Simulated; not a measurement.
# La3Ge3Ga, a composed functional: a self-consistent calculation at fixed positions

Program: an electronic-structure code (development build), plane waves with its own PAW datasets. The cell is a known structure type with other elements put in, then strained and with its atoms displaced. It was generated, and needn't be a real material.

## Input

Lengths are in Å, energies in eV and positions fractional. Keys for the starting density, mixing and convergence are left out.

```yaml
crystal:
  lattice:
    - [5.848893, 0.008712, -0.035885]
    - [0.008712, 5.791761, 0.010813]
    - [-0.035885, 0.010813, 5.694611]
  atoms:
    - { symbol: La, position: [0.501278, 0.494461, 0.004112] }
    - { symbol: La, position: [0.998398, 0.496554, 0.507715] }
    - { symbol: La, position: [0.503515, 0.994141, 0.486922] }
    - { symbol: Ge, position: [0.502507, 0.015218, 0.998954] }
    - { symbol: Ge, position: [0.003633, 0.503483, 0.000408] }
    - { symbol: Ge, position: [0.998189, 0.005152, 0.503303] }
    - { symbol: Ga, position: [0.499657, 0.501639, 0.5061] }
kpoints:
  mp_grid: { grid: [3, 3, 3], shift: [0.0, 0.5, 0.5] }
magnetization:
  spin_polarized: false
scf:
  occupations: { method: fermi_dirac }
  lower_state_search: "off"
hamiltonian:
  pseudopotentials: { kind: paw }
  xc:
    exchange: { pbe: { weight: 1.0, kappa: 1.101, mu: 0.113 } }
    correlation: pbe
basis:
  ecutwfc: 420
```

## Result

- Free energy: -34882.6144 eV per cell, -4983.2306 eV per atom (its zero depends on the PAW datasets)
- Energy extrapolated to zero smearing: -34882.4398 eV per cell
- Valence electrons: 88
- k-points at the start of the run: 14
- Spin: not polarised

Electrons near each atom are the smooth valence density's integral over a sphere (radii in Å: La 1.40, Ge 1.40, Ga 1.40). The spheres may overlap, only waves up to 11 Å⁻¹ are summed, and the values aren't ionic charges.

| Atom | Electrons |
|---|---|
| La 1 | 8.37 |
| La 2 | 8.35 |
| La 3 | 8.36 |
| Ge 4 | 12.84 |
| Ge 5 | 12.82 |
| Ge 6 | 12.79 |
| Ga 7 | 12.21 |

Long-wave Fourier components of the smooth valence density, as its integral over the cell times exp(-iG·r), in electrons:

| h k l | d, Å | Re | Im |
|---|---|---|---|
| 1 0 0 | 5.848 | -7.32 | 0.35 |
| 0 1 0 | 5.792 | -7.30 | -1.39 |
| 0 0 1 | 5.694 | -7.11 | 0.28 |
| 1 1 0 | 4.122 | -6.76 | 1.35 |
| 1 -1 0 | 4.109 | -6.79 | -0.11 |
| 1 0 -1 | 4.106 | -6.84 | -1.02 |
| 0 1 1 | 4.068 | -6.80 | -1.60 |
| 1 0 1 | 4.055 | -6.75 | 0.33 |
| 0 1 -1 | 4.053 | -6.82 | -0.17 |
| 1 -1 -1 | 3.350 | -26.0 | -2.51 |
| 1 1 -1 | 3.348 | -25.9 | 1.68 |
| 1 1 1 | 3.329 | -25.9 | 2.83 |
| 1 -1 1 | 3.314 | -26.0 | -1.35 |
| 2 0 0 | 2.924 | 48.6 | -0.63 |

This state isn't known to be the ground state.
